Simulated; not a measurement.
# RhGd, a composed functional: a self-consistent calculation at fixed positions

Program: an electronic-structure code (development build), plane waves with its own PAW datasets. The cell is a known structure type with other elements put in, then strained and with its atoms displaced. It was generated, and needn't be a real material.

## Input

Lengths are in Å, energies in eV and positions fractional. Keys for the starting density, mixing and convergence are left out.

```yaml
crystal:
  lattice:
    - [3.55213, -0.004667, 0.042333]
    - [-0.004667, 3.52998, -0.063484]
    - [0.042333, -0.063484, 3.475518]
  atoms:
    - { symbol: Rh, position: [0.038351, 0.038652, 0.961546] }
    - { symbol: Gd, position: [0.490674, 0.510962, 0.552907] }
kpoints:
  mp_grid: { grid: [5, 5, 5], shift: [0.0, 0.0, 0.0] }
magnetization:
  spin_polarized: false
scf:
  occupations: { method: fermi_dirac }
  lower_state_search: "off"
hamiltonian:
  pseudopotentials: { kind: paw }
  xc:
    exchange: { pbe: { weight: 1.0, kappa: 0.47, mu: 0.1471 } }
    correlation: pbe
basis:
  ecutwfc: 420
```

## Result

- Free energy: -15576.1501 eV per cell, -7788.0750 eV per atom (its zero depends on the PAW datasets)
- Energy extrapolated to zero smearing: -15575.7424 eV per cell
- Valence electrons: 35
- k-points at the start of the run: 63
- Spin: not polarised

Electrons near each atom are the smooth valence density's integral over a sphere (radii in Å: Rh 1.40, Gd 1.40). The spheres may overlap, only waves up to 11 Å⁻¹ are summed, and the values aren't ionic charges.

| Atom | Electrons |
|---|---|
| Rh 1 | 16.14 |
| Gd 2 | 15.94 |

Long-wave Fourier components of the smooth valence density, as its integral over the cell times exp(-iG·r), in electrons:

| h k l | d, Å | Re | Im |
|---|---|---|---|
| 1 0 0 | 3.551 | -0.13 | -3.63 |
| 0 1 0 | 3.528 | -0.12 | -2.11 |
| 0 0 1 | 3.473 | 0.48 | 6.76 |
| 0 1 -1 | 2.521 | 16.5 | -1.91 |
| 1 0 1 | 2.513 | 17.5 | -2.39 |
| 1 -1 0 | 2.505 | 17.7 | 1.13 |
| 1 1 0 | 2.501 | 16.7 | -4.26 |
| 1 0 -1 | 2.454 | 15.7 | -0.80 |
| 0 1 1 | 2.432 | 16.5 | -3.33 |
| 1 -1 1 | 2.074 | -0.05 | 3.11 |
| 1 1 -1 | 2.038 | -1.37 | -6.67 |
| 1 1 1 | 2.021 | 0.20 | 0.65 |
| 1 -1 -1 | 1.992 | 0.49 | -4.47 |
| 2 0 0 | 1.776 | 10.1 | -1.90 |

This state isn't known to be the ground state.
